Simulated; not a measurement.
# Al2O4H4, BLYP: a self-consistent calculation at fixed positions

Program: an electronic-structure code (development build), plane waves with its own PAW datasets. The cell is strained, with displaced atoms. It was generated, and needn't be a real material.

## Input

Lengths are in Å, energies in eV and positions fractional. Keys for the starting density, mixing and convergence are left out.

```yaml
crystal:
  lattice:
    - [2.967172, 0.000725, 0.013016]
    - [1.482044, -6.071003, -0.043587]
    - [-0.016786, -0.03036, -3.790189]
  atoms:
    - { symbol: Al, position: [0.686496, 0.635328, 0.750844] }
    - { symbol: Al, position: [0.318064, 0.3679, 0.247637] }
    - { symbol: O, position: [0.289696, 0.418405, 0.749763] }
    - { symbol: O, position: [0.711576, 0.578845, 0.252777] }
    - { symbol: O, position: [0.081689, 0.834698, 0.749805] }
    - { symbol: O, position: [0.910311, 0.163485, 0.251681] }
    - { symbol: H, position: [0.019394, 0.966174, 0.611428] }
    - { symbol: H, position: [0.976616, 0.035609, 0.108931] }
    - { symbol: H, position: [0.982962, 0.035008, 0.397333] }
    - { symbol: H, position: [0.018955, 0.961082, 0.893976] }
kpoints:
  mp_grid: { grid: [6, 3, 5], shift: [0.0, 0.0, 0.5] }
magnetization:
  spin_polarized: false
scf:
  occupations: { method: cold, width: 0.2242 }
  lower_state_search: "off"
hamiltonian:
  pseudopotentials: { kind: paw }
  xc: blyp
basis:
  ecutwfc: 420
```

## Result

- Free energy: -3417.2042 eV per cell, -341.7204 eV per atom (its zero depends on the PAW datasets)
- Energy extrapolated to zero smearing: -3417.2037 eV per cell
- Valence electrons: 34
- k-points at the start of the run: 46
- Spin: not polarised

Electrons near each atom are the smooth valence density's integral over a sphere (radii in Å: Al 1.40, O 0.95, H 0.66). The spheres may overlap, only waves up to 11 Å⁻¹ are summed, and the values aren't ionic charges.

| Atom | Electrons |
|---|---|
| Al 1 | 3.52 |
| Al 2 | 3.54 |
| O 3 | 5.88 |
| O 4 | 5.89 |
| O 5 | 6.22 |
| O 6 | 6.21 |
| H 7 | 1.29 |
| H 8 | 1.27 |
| H 9 | 1.28 |
| H 10 | 1.28 |

Long-wave Fourier components of the smooth valence density, as its integral over the cell times exp(-iG·r), in electrons:

| h k l | d, Å | Re | Im |
|---|---|---|---|
| 0 1 0 | 6.071 | -3.36 | -0.02 |
| 0 0 1 | 3.790 | -0.11 | 0.02 |
| 0 1 1 | 3.239 | -4.47 | 0.03 |
| 0 1 -1 | 3.192 | 4.53 | 0.00 |
| 0 2 0 | 3.035 | 2.73 | 0.05 |
| 1 0 0 | 2.882 | 7.19 | 0.20 |
| 1 1 0 | 2.882 | 7.25 | 0.24 |
| 1 -1 0 | 2.393 | 7.12 | -0.08 |
| 1 2 0 | 2.393 | 7.54 | 0.08 |
| 0 2 1 | 2.388 | -13.3 | -0.07 |
| 0 2 -1 | 2.351 | 13.1 | 0.29 |
| 1 0 -1 | 2.308 | -11.0 | -0.15 |
| 1 1 -1 | 2.299 | 10.6 | 0.23 |
| 1 1 1 | 2.289 | -10.6 | -0.03 |

This state isn't known to be the ground state.
